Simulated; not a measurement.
# Na, r2SCAN: a self-consistent calculation at fixed positions

Program: an electronic-structure code (development build), plane waves with its own PAW datasets. The system is an isolated atom, molecule or cluster in a periodic box.

## Input

Lengths are in Å, energies in eV and positions fractional. Keys for the starting density, mixing and convergence are left out.

```yaml
crystal:
  lattice:
    - [11.761253, 0.0, 0.0]
    - [0.0, 11.809725, 0.0]
    - [0.0, 0.0, 8.385269]
  atoms:
    - { symbol: Na, position: [0.454608, 0.151449, 0.777774] }
kpoints:
  mp_grid: { grid: [1, 1, 1], shift: [0.0, 0.0, 0.0] }
magnetization:
  spin_polarized: false
scf:
  occupations: { method: fermi_dirac }
  lower_state_search: "off"
hamiltonian:
  pseudopotentials: { kind: paw }
  xc: r2scan
basis:
  ecutwfc: 500
```

## Result

- Free energy: -1487.3857 eV per cell, -1487.3857 eV per atom (its zero depends on the PAW datasets)
- Energy extrapolated to zero smearing: -1487.3164 eV per cell
- Valence electrons: 9
- k-points at the start of the run: 1
- Spin: not polarised

Electrons near each atom are the smooth valence density's integral over a sphere (radii in Å: Na 1.40). The spheres may overlap, only waves up to 11 Å⁻¹ are summed, and the values aren't ionic charges.

| Atom | Electrons |
|---|---|
| Na 1 | 8.13 |

Long-wave Fourier components of the smooth valence density, as its integral over the cell times exp(-iG·r), in electrons:

| h k l | d, Å | Re | Im |
|---|---|---|---|
| 0 1 0 | 11.810 | 5.02 | -7.05 |
| 1 0 0 | 11.761 | -8.30 | -2.44 |
| 0 0 1 | 8.385 | 1.45 | 8.20 |
| 1 1 0 | 8.334 | -6.59 | 5.18 |
| 1 -1 0 | 8.334 | -2.75 | -7.92 |
| 0 1 1 | 6.837 | 7.32 | 3.49 |
| 0 1 -1 | 6.837 | -5.69 | -5.78 |
| 1 0 1 | 6.828 | 0.90 | -8.06 |
| 1 0 -1 | 6.828 | -3.60 | 7.27 |
| 1 1 1 | 5.911 | -5.91 | -5.29 |
| 1 1 -1 | 5.911 | 3.74 | 6.98 |
| 1 -1 1 | 5.911 | 6.92 | -3.86 |
| 1 -1 -1 | 5.911 | -7.83 | 1.26 |
| 0 2 0 | 5.905 | -2.60 | -7.52 |

This state isn't known to be the ground state.
